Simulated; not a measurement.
# BaBe2Ni2O8, r2SCAN: a self-consistent calculation at fixed positions

Program: an electronic-structure code (development build), plane waves with its own PAW datasets. The cell is a known structure type with other elements put in, then strained and with its atoms displaced. It was generated, and needn't be a real material.

## Input

Lengths are in Å, energies in eV and positions fractional. Keys for the starting density, mixing and convergence are left out.

```yaml
crystal:
  lattice:
    - [2.439355, 4.207335, -0.005624]
    - [-2.406132, 4.188154, 0.006086]
    - [-0.028378, -2.798102, 7.157253]
  atoms:
    - { symbol: Ba, position: [0.002184, 0.996291, 0.003913] }
    - { symbol: Be, position: [0.427967, 0.426074, 0.275607] }
    - { symbol: Be, position: [0.57706, 0.557457, 0.718046] }
    - { symbol: Ni, position: [0.170809, 0.168916, 0.502153] }
    - { symbol: Ni, position: [0.824487, 0.828164, 0.49109] }
    - { symbol: O, position: [0.329706, 0.357925, 0.04627] }
    - { symbol: O, position: [0.645245, 0.648735, 0.957434] }
    - { symbol: O, position: [0.885271, 0.571028, 0.665925] }
    - { symbol: O, position: [0.21828, 0.868485, 0.6471] }
    - { symbol: O, position: [0.563035, 0.210788, 0.663922] }
    - { symbol: O, position: [0.118379, 0.438454, 0.338914] }
    - { symbol: O, position: [0.779789, 0.122021, 0.341589] }
    - { symbol: O, position: [0.431424, 0.791307, 0.339325] }
kpoints:
  mp_grid: { grid: [4, 5, 3], shift: [0.0, 0.5, 0.0] }
magnetization:
  spin_polarized: false
scf:
  occupations: { method: fermi_dirac }
  lower_state_search: "off"
hamiltonian:
  pseudopotentials: { kind: paw }
  xc: r2scan
basis:
  ecutwfc: 500
```

## Result

- Free energy: -22388.9840 eV per cell, -1722.2295 eV per atom (its zero depends on the PAW datasets)
- Energy extrapolated to zero smearing: -22388.8388 eV per cell
- Valence electrons: 98
- k-points at the start of the run: 31
- Spin: not polarised

Electrons near each atom are the smooth valence density's integral over a sphere (radii in Å: Ba 1.40, Be 1.31, Ni 1.38, O 0.95). The spheres may overlap, only waves up to 11 Å⁻¹ are summed, and the values aren't ionic charges.

| Atom | Electrons |
|---|---|
| Ba 1 | 7.35 |
| Be 2 | 4.01 |
| Be 3 | 3.82 |
| Ni 4 | 18.11 |
| Ni 5 | 18.12 |
| O 6 | 5.48 |
| O 7 | 5.45 |
| O 8 | 5.61 |
| O 9 | 5.62 |
| O 10 | 5.64 |
| O 11 | 5.63 |
| O 12 | 5.64 |
| O 13 | 5.65 |

Long-wave Fourier components of the smooth valence density, as its integral over the cell times exp(-iG·r), in electrons:

| h k l | d, Å | Re | Im |
|---|---|---|---|
| 0 0 1 | 7.157 | -33.6 | -1.13 |
| 1 0 0 | 4.129 | 12.3 | -0.54 |
| 1 1 -1 | 4.120 | 14.2 | -0.10 |
| 0 1 0 | 4.108 | 12.2 | 0.77 |
| 1 0 -1 | 3.926 | -10.6 | 0.34 |
| 1 1 0 | 3.910 | -13.2 | 0.24 |
| 0 1 -1 | 3.891 | -12.4 | 0.32 |
| 0 0 2 | 3.579 | 27.8 | 0.73 |
| 1 0 1 | 3.307 | -16.6 | -0.57 |
| 1 1 -2 | 3.307 | -17.4 | -0.54 |
| 0 1 1 | 3.306 | -17.8 | -0.93 |
| 1 0 -2 | 3.013 | 17.6 | -0.97 |
| 1 1 1 | 3.002 | 17.2 | 0.26 |
| 0 1 -2 | 2.990 | 16.6 | 0.20 |

This state isn't known to be the ground state.
